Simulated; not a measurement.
# P4Si2Mn2, r2SCAN: a self-consistent calculation at fixed positions

Program: an electronic-structure code (development build), plane waves with its own PAW datasets. The cell is a known structure type with other elements put in, at an estimated volume. It was generated, and needn't be a real material.

## Input

Lengths are in Å, energies in eV and positions fractional. Keys for the starting density, mixing and convergence are left out.

```yaml
crystal:
  lattice:
    - [0.0, 5.670938, 0.0]
    - [5.670938, 0.0, 0.0]
    - [2.835469, 2.835469, -4.997641]
  atoms:
    - { symbol: P, position: [0.6679, 0.125, 0.25] }
    - { symbol: P, position: [0.875, 0.9179, 0.75] }
    - { symbol: P, position: [0.0821, 0.625, 0.25] }
    - { symbol: P, position: [0.375, 0.3321, 0.75] }
    - { symbol: Si, position: [0.0, 0.0, 0.0] }
    - { symbol: Si, position: [0.75, 0.25, 0.5] }
    - { symbol: Mn, position: [0.25, 0.75, 0.5], spin: 4.5 }
    - { symbol: Mn, position: [0.5, 0.5, 0.0], spin: 4.5 }
kpoints:
  mp_grid: { grid: [4, 4, 4], shift: [0.0, 0.0, 0.0] }
magnetization:
  spin_polarized: true
  magnetic_field: -100.15
scf:
  occupations: { method: fermi_dirac }
hamiltonian:
  pseudopotentials: { kind: paw }
  xc: r2scan
basis:
  ecutwfc: 500
```

## Result

- Free energy: -12125.7082 eV per cell, -1515.7135 eV per atom (its zero depends on the PAW datasets)
- Energy extrapolated to zero smearing: -12125.7081 eV per cell
- Valence electrons: 58
- k-points at the start of the run: 36 (the crystal's symmetry wasn't imposed)
- Spin: collinear
- Total spin moment of the cell: about 0.0 μB

Electrons near each atom are the smooth valence density's integral over a sphere (radii in Å: P 1.39, Si 1.40, Mn 1.40). The spheres may overlap, only waves up to 11 Å⁻¹ are summed, and the values aren't ionic charges. The spin moments are the program's own, from other spheres that don't overlap.

| Atom | Electrons | Spin moment, μB |
|---|---|---|
| P 1 | 4.83 | 0.00 |
| P 2 | 4.83 | 0.00 |
| P 3 | 4.83 | 0.00 |
| P 4 | 4.83 | 0.00 |
| Si 5 | 3.80 | 0.00 |
| Si 6 | 3.80 | 0.00 |
| Mn 7 | 14.02 | 4.14 |
| Mn 8 | 14.02 | -4.14 |

Long-wave Fourier components of the smooth valence density, as its integral over the cell times exp(-iG·r), in electrons:

| h k l | d, Å | Re | Im |
|---|---|---|---|
| 0 1 0 | 4.932 | -9.04 | 9.04 |
| 0 1 1 | 4.932 | -9.04 | -9.04 |
| 1 0 0 | 4.932 | -9.04 | -9.04 |
| 1 0 1 | 4.932 | -9.04 | 9.04 |
| 1 1 0 | 3.128 | 23.4 | 7.74 |
| 1 1 2 | 3.128 | 23.4 | -7.74 |
| 1 -1 1 | 3.128 | 23.4 | 7.74 |
| 1 -1 -1 | 3.128 | 23.4 | -7.74 |
| 0 1 2 | 2.873 | -9.86 | 9.86 |
| 0 1 -1 | 2.873 | -9.86 | -9.86 |
| 1 0 2 | 2.873 | -9.86 | -9.86 |
| 1 0 -1 | 2.873 | -9.86 | 9.86 |
| 0 2 1 | 2.836 | 15.7 | 0.00 |
| 2 0 1 | 2.836 | 15.7 | 0.00 |

This state isn't known to be the ground state.
